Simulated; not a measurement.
# O2Cu2Cs2, a composed functional: a self-consistent calculation at fixed positions

Program: an electronic-structure code (development build), plane waves with its own PAW datasets. The cell is strained, with displaced atoms. It was generated, and needn't be a real material.

## Input

Lengths are in Å, energies in eV and positions fractional. Keys for the starting density, mixing and convergence are left out.

```yaml
crystal:
  lattice:
    - [5.970231, -0.055596, -0.019257]
    - [3.03336, -5.162848, -0.032805]
    - [0.016603, -0.023027, -5.000267]
  atoms:
    - { symbol: O, position: [0.839505, 0.273637, 0.74627] }
    - { symbol: O, position: [0.186884, 0.717427, 0.240758] }
    - { symbol: Cu, position: [0.96041, 0.016172, 0.020429], spin: 1.0 }
    - { symbol: Cu, position: [0.023071, 0.983821, 0.519922], spin: 1.0 }
    - { symbol: Cs, position: [0.33134, 0.364805, 0.729607] }
    - { symbol: Cs, position: [0.675506, 0.640792, 0.235475] }
kpoints:
  mp_grid: { grid: [2, 2, 2], shift: [0, 0, 0] }
magnetization:
  spin_polarized: true
scf:
  occupations: { method: fermi_dirac, width: 0.0599 }
hamiltonian:
  pseudopotentials: { kind: paw }
  xc: { preset: r2scan0, exx: 0.065 }
basis:
  ecutwfc: 500
```

## Result

The hybrid ran on the mesh above. Its free energy and density were then corrected to a 4×4×4 mesh, by adding the change that an r2SCAN run showed between the two meshes.

- Free energy: -25770.8408 eV per cell, -4295.1401 eV per atom (its zero depends on the PAW datasets)
- Valence electrons: 68
- k-points at the start of the run: 8
- Spin: collinear, with every site's spin moment under 0.01 μB

Electrons near each atom are the smooth valence density's integral over a sphere (radii in Å: O 0.95, Cu 1.40, Cs 1.40). The spheres may overlap, only waves up to 11 Å⁻¹ are summed, and the values aren't ionic charges.

| Atom | Electrons |
|---|---|
| O 1 | 5.64 |
| O 2 | 5.61 |
| Cu 3 | 18.88 |
| Cu 4 | 18.84 |
| Cs 5 | 6.71 |
| Cs 6 | 6.72 |

Long-wave Fourier components of the smooth valence density, as the integral over the cell of the density times exp(-iG·r), in electrons:

| h k l | d, Å | Re | Im |
|---|---|---|---|
| 1 1 0 | 5.203 | 38.8 | 1.48 |
| 0 1 0 | 5.134 | 24.3 | 0.08 |
| 1 0 0 | 5.119 | 33.3 | 1.44 |
| 0 0 1 | 5.000 | -0.02 | -0.09 |
| 1 1 1 | 3.624 | -1.07 | 2.30 |
| 0 1 1 | 3.598 | 15.8 | -1.92 |
| 1 1 -1 | 3.587 | 1.01 | 2.43 |
| 1 0 1 | 3.579 | -1.15 | 7.04 |
| 1 0 -1 | 3.575 | 0.78 | 5.87 |
| 0 1 -1 | 3.566 | -15.6 | -2.17 |
| 1 2 0 | 2.994 | 28.0 | 1.38 |
| 2 1 0 | 2.985 | 41.5 | 1.41 |
| 1 -1 0 | 2.946 | 24.6 | 2.37 |
| 2 2 0 | 2.602 | 25.4 | 2.78 |

This state isn't known to be the ground state.
